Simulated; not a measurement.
# Mg4Sn4Sr4, r2SCAN: a self-consistent calculation at fixed positions

Program: an electronic-structure code (development build), plane waves with its own PAW datasets. The cell is strained, with displaced atoms. It was generated, and needn't be a real material.

## Input

Lengths are in Å, energies in eV and positions fractional. Keys for the starting density, mixing and convergence are left out.

```yaml
crystal:
  lattice:
    - [8.150944, 0.020307, 0.01774]
    - [0.012214, 4.756219, 0.049115]
    - [0.018976, 0.087349, 8.740425]
  atoms:
    - { symbol: Mg, position: [0.660761, 0.296924, 0.079379] }
    - { symbol: Mg, position: [0.839778, 0.660184, 0.533535] }
    - { symbol: Mg, position: [0.097878, 0.281671, 0.416842] }
    - { symbol: Mg, position: [0.358322, 0.722024, 0.954475] }
    - { symbol: Sn, position: [0.28724, 0.20837, 0.099632] }
    - { symbol: Sn, position: [0.22444, 0.805927, 0.584027] }
    - { symbol: Sn, position: [0.744304, 0.254423, 0.420789] }
    - { symbol: Sn, position: [0.675037, 0.781347, 0.941143] }
    - { symbol: Sr, position: [0.491389, 0.196551, 0.711025] }
    - { symbol: Sr, position: [0.954395, 0.698929, 0.198087] }
    - { symbol: Sr, position: [0.981803, 0.235959, 0.845858] }
    - { symbol: Sr, position: [0.509895, 0.696664, 0.298548] }
kpoints:
  mp_grid: { grid: [3, 4, 2], shift: [0.0, 0.0, 0.0] }
magnetization:
  spin_polarized: false
scf:
  occupations: { method: fermi_dirac }
  lower_state_search: "off"
hamiltonian:
  pseudopotentials: { kind: paw }
  xc: r2scan
basis:
  ecutwfc: 500
```

## Result

- Free energy: -46084.4910 eV per cell, -3840.3743 eV per atom (its zero depends on the PAW datasets)
- Energy extrapolated to zero smearing: -46084.4591 eV per cell
- Valence electrons: 136
- k-points at the start of the run: 14
- Spin: not polarised

Electrons near each atom are the smooth valence density's integral over a sphere (radii in Å: Mg 1.40, Sn 1.40, Sr 1.40). The spheres may overlap, only waves up to 11 Å⁻¹ are summed, and the values aren't ionic charges.

| Atom | Electrons |
|---|---|
| Mg 1 | 9.10 |
| Mg 2 | 9.12 |
| Mg 3 | 8.91 |
| Mg 4 | 9.07 |
| Sn 5 | 12.41 |
| Sn 6 | 12.31 |
| Sn 7 | 12.58 |
| Sn 8 | 12.57 |
| Sr 9 | 8.06 |
| Sr 10 | 8.10 |
| Sr 11 | 8.00 |
| Sr 12 | 8.11 |

Long-wave Fourier components of the smooth valence density, as the integral over the cell of the density times exp(-iG·r), in electrons:

| h k l | d, Å | Re | Im |
|---|---|---|---|
| 0 0 1 | 8.739 | 2.97 | -8.15 |
| 1 0 0 | 8.151 | -5.91 | 5.69 |
| 1 0 1 | 5.973 | -13.4 | -3.43 |
| 1 0 -1 | 5.948 | -22.8 | 0.41 |
| 0 1 0 | 4.755 | -3.08 | -1.69 |
| 0 0 2 | 4.370 | 26.6 | 0.84 |
| 0 1 1 | 4.213 | -5.25 | 9.34 |
| 0 1 -1 | 4.142 | 11.8 | -6.92 |
| 1 1 0 | 4.116 | -1.93 | -13.6 |
| 1 -1 0 | 4.099 | -5.62 | -4.41 |
| 2 0 0 | 4.075 | -17.7 | -2.72 |
| 1 0 2 | 3.858 | -16.0 | 8.35 |
| 1 0 -2 | 3.844 | 17.2 | 1.22 |
| 1 1 1 | 3.753 | -8.66 | 2.82 |

This state isn't known to be the ground state.
